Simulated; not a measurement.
# Ag2Si2I, r2SCAN: a self-consistent calculation at fixed positions

Program: an electronic-structure code (development build), plane waves with its own PAW datasets. The cell is a known structure type with other elements put in, at an estimated volume. It was generated, and needn't be a real material.

## Input

Lengths are in Å, energies in eV and positions fractional. Keys for the starting density, mixing and convergence are left out.

```yaml
crystal:
  lattice:
    - [0.0, 4.500865, 0.0]
    - [4.500865, 0.0, 0.0]
    - [2.250433, 2.250433, -5.574995]
  atoms:
    - { symbol: Ag, position: [0.75, 0.25, 0.5] }
    - { symbol: Ag, position: [0.25, 0.75, 0.5] }
    - { symbol: Si, position: [0.378, 0.378, 0.244] }
    - { symbol: Si, position: [0.622, 0.622, 0.756] }
    - { symbol: I, position: [0.0, 0.0, 0.0] }
kpoints:
  mp_grid: { grid: [4, 4, 3], shift: [0.5, 0.5, 0.0] }
magnetization:
  spin_polarized: false
scf:
  occupations: { method: fermi_dirac }
  lower_state_search: "off"
hamiltonian:
  pseudopotentials: { kind: paw }
  xc: r2scan
basis:
  ecutwfc: 500
```

## Result

- Free energy: -24011.2615 eV per cell, -4802.2523 eV per atom (its zero depends on the PAW datasets)
- Energy extrapolated to zero smearing: -24011.2154 eV per cell
- Valence electrons: 63
- k-points at the start of the run: 16
- Spin: not polarised

Electrons near each atom are the smooth valence density's integral over a sphere (radii in Å: Ag 1.40, Si 1.40, I 1.40). The spheres may overlap, only waves up to 11 Å⁻¹ are summed, and the values aren't ionic charges.

| Atom | Electrons |
|---|---|
| Ag 1 | 18.08 |
| Ag 2 | 18.08 |
| Si 3 | 2.99 |
| Si 4 | 2.99 |
| I 5 | 15.00 |

Long-wave Fourier components of the smooth valence density, as its integral over the cell times exp(-iG·r), in electrons:

| h k l | d, Å | Re | Im |
|---|---|---|---|
| 0 0 1 | 5.575 | -18.8 | 0.00 |
| 0 1 0 | 4.174 | 9.81 | 0.00 |
| 0 1 1 | 4.174 | 9.82 | 0.00 |
| 1 0 0 | 4.174 | 9.81 | 0.00 |
| 1 0 1 | 4.174 | 9.82 | 0.00 |
| 1 1 1 | 3.183 | -13.3 | 0.00 |
| 1 -1 0 | 3.183 | -13.3 | 0.00 |
| 0 1 2 | 2.866 | 10.8 | 0.00 |
| 0 1 -1 | 2.866 | 10.8 | 0.00 |
| 1 0 2 | 2.866 | 10.8 | 0.00 |
| 1 0 -1 | 2.866 | 10.8 | 0.00 |
| 0 0 2 | 2.788 | 31.9 | 0.00 |
| 1 1 0 | 2.764 | 33.1 | 0.00 |
| 1 1 2 | 2.764 | 33.1 | 0.00 |

This state isn't known to be the ground state.
